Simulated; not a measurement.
# Ni2P4, PBE: a self-consistent calculation at fixed positions

Program: an electronic-structure code (development build), plane waves with its own PAW datasets. The cell is a known structure type with other elements put in, then strained and with its atoms displaced. It was generated, and needn't be a real material.

## Input

Lengths are in Å, energies in eV and positions fractional. Keys for the starting density, mixing and convergence are left out.

```yaml
crystal:
  lattice:
    - [4.787375, -0.097246, 0.09502]
    - [-0.112515, 5.778108, 0.251085]
    - [0.054359, 0.124147, 2.831959]
  atoms:
    - { symbol: Ni, position: [0.012071, 0.012769, 0.029727] }
    - { symbol: Ni, position: [0.491357, 0.51273, 0.46712] }
    - { symbol: P, position: [0.168126, 0.358877, 0.99264] }
    - { symbol: P, position: [0.810505, 0.595019, 0.038433] }
    - { symbol: P, position: [0.644419, 0.150168, 0.543845] }
    - { symbol: P, position: [0.367038, 0.848201, 0.515588] }
kpoints:
  mp_grid: { grid: [4, 3, 6], shift: [0.0, 0.5, 0.5] }
magnetization:
  spin_polarized: false
scf:
  occupations: { method: methfessel_paxton, width: 0.1636 }
  lower_state_search: "off"
hamiltonian:
  pseudopotentials: { kind: paw }
  xc: pbe
basis:
  ecutwfc: 420
```

## Result

- Free energy: -14701.9644 eV per cell, -2450.3274 eV per atom (its zero depends on the PAW datasets)
- Energy extrapolated to zero smearing: -14701.9652 eV per cell
- Valence electrons: 56
- k-points at the start of the run: 36
- Spin: not polarised

Electrons near each atom are the smooth valence density's integral over a sphere (radii in Å: Ni 1.38, P 1.39). The spheres may overlap, only waves up to 11 Å⁻¹ are summed, and the values aren't ionic charges.

| Atom | Electrons |
|---|---|
| Ni 1 | 18.02 |
| Ni 2 | 18.98 |
| P 3 | 5.03 |
| P 4 | 5.18 |
| P 5 | 4.79 |
| P 6 | 4.93 |

Long-wave Fourier components of the smooth valence density, as its integral over the cell times exp(-iG·r), in electrons:

| h k l | d, Å | Re | Im |
|---|---|---|---|
| 0 1 0 | 5.758 | -1.07 | -0.77 |
| 1 0 0 | 4.782 | -1.40 | -1.74 |
| 1 -1 0 | 3.757 | 26.1 | 2.16 |
| 1 1 0 | 3.604 | 26.0 | -3.67 |
| 0 2 0 | 2.879 | 25.6 | -4.26 |
| 0 0 1 | 2.822 | 0.10 | -4.93 |
| 0 1 1 | 2.627 | 22.0 | -1.60 |
| 1 -2 0 | 2.514 | -2.72 | -1.10 |
| 1 0 1 | 2.476 | 26.0 | -0.30 |
| 0 1 -1 | 2.450 | 20.8 | -2.86 |
| 1 2 0 | 2.421 | 3.01 | -0.99 |
| 2 0 0 | 2.391 | 22.3 | -0.70 |
| 1 0 -1 | 2.387 | 25.5 | -0.25 |
| 1 1 1 | 2.322 | -2.60 | -6.13 |

This state isn't known to be the ground state.
